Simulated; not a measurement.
# Mn2P2Rb2, PBE: a self-consistent calculation at fixed positions

Program: an electronic-structure code (development build), plane waves with its own PAW datasets. The cell matches entry 1521903 of the Crystallography Open Database, at 1.026 times its volume per atom.

## Input

Lengths are in Å, energies in eV and positions fractional. Keys for the starting density, mixing and convergence are left out.

```yaml
crystal:
  lattice:
    - [4.302629, 0.0, 0.0]
    - [0.0, 4.302629, 0.0]
    - [0.0, 0.0, 8.023303]
  atoms:
    - { symbol: Mn, position: [0.0, 0.0, 0.0] }
    - { symbol: Mn, position: [0.5, 0.5, 0.0] }
    - { symbol: P, position: [0.0, 0.5, 0.1764] }
    - { symbol: P, position: [0.5, 0.0, 0.8236] }
    - { symbol: Rb, position: [0.0, 0.5, 0.6414] }
    - { symbol: Rb, position: [0.5, 0.0, 0.3586] }
kpoints:
  mp_grid: { grid: [4, 4, 3], shift: [0.0, 0.0, 0.0] }
magnetization:
  spin_polarized: false
scf:
  occupations: { method: fermi_dirac }
  lower_state_search: "off"
hamiltonian:
  pseudopotentials: { kind: paw }
  xc: pbe
basis:
  ecutwfc: 420
```

## Result

- Free energy: -15843.1743 eV per cell, -2640.5291 eV per atom (its zero depends on the PAW datasets)
- Energy extrapolated to zero smearing: -15843.0091 eV per cell
- Valence electrons: 58
- k-points at the start of the run: 12
- Spin: not polarised

Electrons near each atom are the smooth valence density's integral over a sphere (radii in Å: Mn 1.40, P 1.39, Rb 1.40). The spheres may overlap, only waves up to 11 Å⁻¹ are summed, and the values aren't ionic charges.

| Atom | Electrons |
|---|---|
| Mn 1 | 14.20 |
| Mn 2 | 14.20 |
| P 3 | 4.42 |
| P 4 | 4.42 |
| Rb 5 | 7.50 |
| Rb 6 | 7.50 |

Long-wave Fourier components of the smooth valence density, as its integral over the cell times exp(-iG·r), in electrons:

| h k l | d, Å | Re | Im |
|---|---|---|---|
| 0 0 1 | 8.023 | 22.5 | 0.00 |
| 0 0 2 | 4.012 | 18.0 | 0.00 |
| 0 1 1 | 3.792 | 0.00 | -3.41 |
| 0 1 -1 | 3.792 | 0.00 | 3.41 |
| 1 0 1 | 3.792 | 0.00 | 3.41 |
| 1 0 -1 | 3.792 | 0.00 | -3.41 |
| 1 1 0 | 3.042 | 8.69 | 0.00 |
| 1 -1 0 | 3.042 | 8.69 | 0.00 |
| 0 1 2 | 2.934 | 0.00 | 10.5 |
| 0 1 -2 | 2.934 | 0.00 | -10.5 |
| 1 0 2 | 2.934 | 0.00 | -10.5 |
| 1 0 -2 | 2.934 | 0.00 | 10.5 |
| 1 1 1 | 2.845 | 23.7 | 0.00 |
| 1 1 -1 | 2.845 | 23.7 | 0.00 |

This state isn't known to be the ground state.
